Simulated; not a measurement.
# ReIrO6Sr2, r2SCAN +U: a self-consistent calculation at fixed positions

Program: an electronic-structure code (development build), plane waves with its own PAW datasets. The cell is a known structure type with other elements put in, then strained and with its atoms displaced. It was generated, and needn't be a real material.

## Input

Lengths are in Å, energies in eV and positions fractional. Keys for the starting density, mixing and convergence are left out.

```yaml
crystal:
  lattice:
    - [0.004022, 5.79164, -0.032912]
    - [5.606605, 0.004022, 0.016917]
    - [2.793236, 2.921328, -4.134826]
  atoms:
    - { symbol: Re, position: [0.505522, 0.500559, 0.001676], spin: 2.0 }
    - { symbol: Ir, position: [0.987185, 0.000652, 0.025069], spin: 1.0 }
    - { symbol: O, position: [0.22483, 0.298154, 0.996932] }
    - { symbol: O, position: [0.268546, 0.76295, 0.017531] }
    - { symbol: O, position: [0.774091, 0.693932, 0.013126] }
    - { symbol: O, position: [0.704585, 0.233186, 0.004203] }
    - { symbol: O, position: [0.26757, 0.273858, 0.478362] }
    - { symbol: O, position: [0.760537, 0.745354, 0.50025] }
    - { symbol: Sr, position: [0.75879, 0.240175, 0.500455] }
    - { symbol: Sr, position: [0.252389, 0.743547, 0.497897] }
kpoints:
  mp_grid: { grid: [4, 4, 4], shift: [0.0, 0.0, 0.0] }
magnetization:
  spin_polarized: true
scf:
  occupations: { method: tetrahedron }
hamiltonian:
  pseudopotentials: { kind: paw }
  xc: r2scan
  hubbard:
    projectors: all-electron-ortho-atomic
    sites:
      - { species: Ir, l: d, u_eff: 3.29 }
      - { species: Re, l: d, u_eff: 1.39 }
    double_counting: amf
basis:
  ecutwfc: 500
```

## Result

- Free energy: -33357.2535 eV per cell, -3335.7253 eV per atom (its zero depends on the PAW datasets)
- Valence electrons: 88
- k-points at the start of the run: 36
- Spin: collinear
- Total spin moment of the cell: about 2.0 μB

Electrons near each atom are the smooth valence density's integral over a sphere (radii in Å: Re 1.40, Ir 1.40, O 0.95, Sr 1.40). The spheres may overlap, only waves up to 11 Å⁻¹ are summed, and the values aren't ionic charges. The spin moments are the program's own, from other spheres that don't overlap.

| Atom | Electrons | Spin moment, μB |
|---|---|---|
| Re 1 | 14.22 | 0.79 |
| Ir 2 | 15.98 | 0.05 |
| O 3 | 5.76 | 0.07 |
| O 4 | 5.73 | 0.07 |
| O 5 | 5.75 | 0.09 |
| O 6 | 5.79 | 0.08 |
| O 7 | 5.72 | 0.06 |
| O 8 | 5.77 | 0.05 |
| Sr 9 | 7.98 | 0.00 |
| Sr 10 | 7.99 | 0.00 |

Long-wave Fourier components of the smooth valence density, as its integral over the cell times exp(-iG·r), in electrons:

| h k l | d, Å | Re | Im |
|---|---|---|---|
| 1 0 1 | 4.766 | 0.73 | -0.62 |
| 1 0 0 | 4.715 | 1.55 | 1.24 |
| 0 1 0 | 4.651 | -1.28 | -0.01 |
| 0 1 1 | 4.625 | 0.56 | -1.98 |
| 0 0 1 | 4.127 | 20.6 | -3.88 |
| 1 1 1 | 4.031 | 19.9 | -2.30 |
| 1 -1 0 | 4.025 | 19.4 | 0.56 |
| 1 -1 1 | 2.899 | 16.1 | -2.52 |
| 2 0 1 | 2.896 | 18.7 | -2.73 |
| 1 1 2 | 2.889 | 16.1 | -2.36 |
| 1 1 0 | 2.878 | 16.9 | 2.45 |
| 1 -1 -1 | 2.864 | 16.0 | 1.00 |
| 0 2 1 | 2.803 | 17.9 | -0.96 |
| 1 0 2 | 2.496 | 2.32 | -1.46 |

This state isn't known to be the ground state.
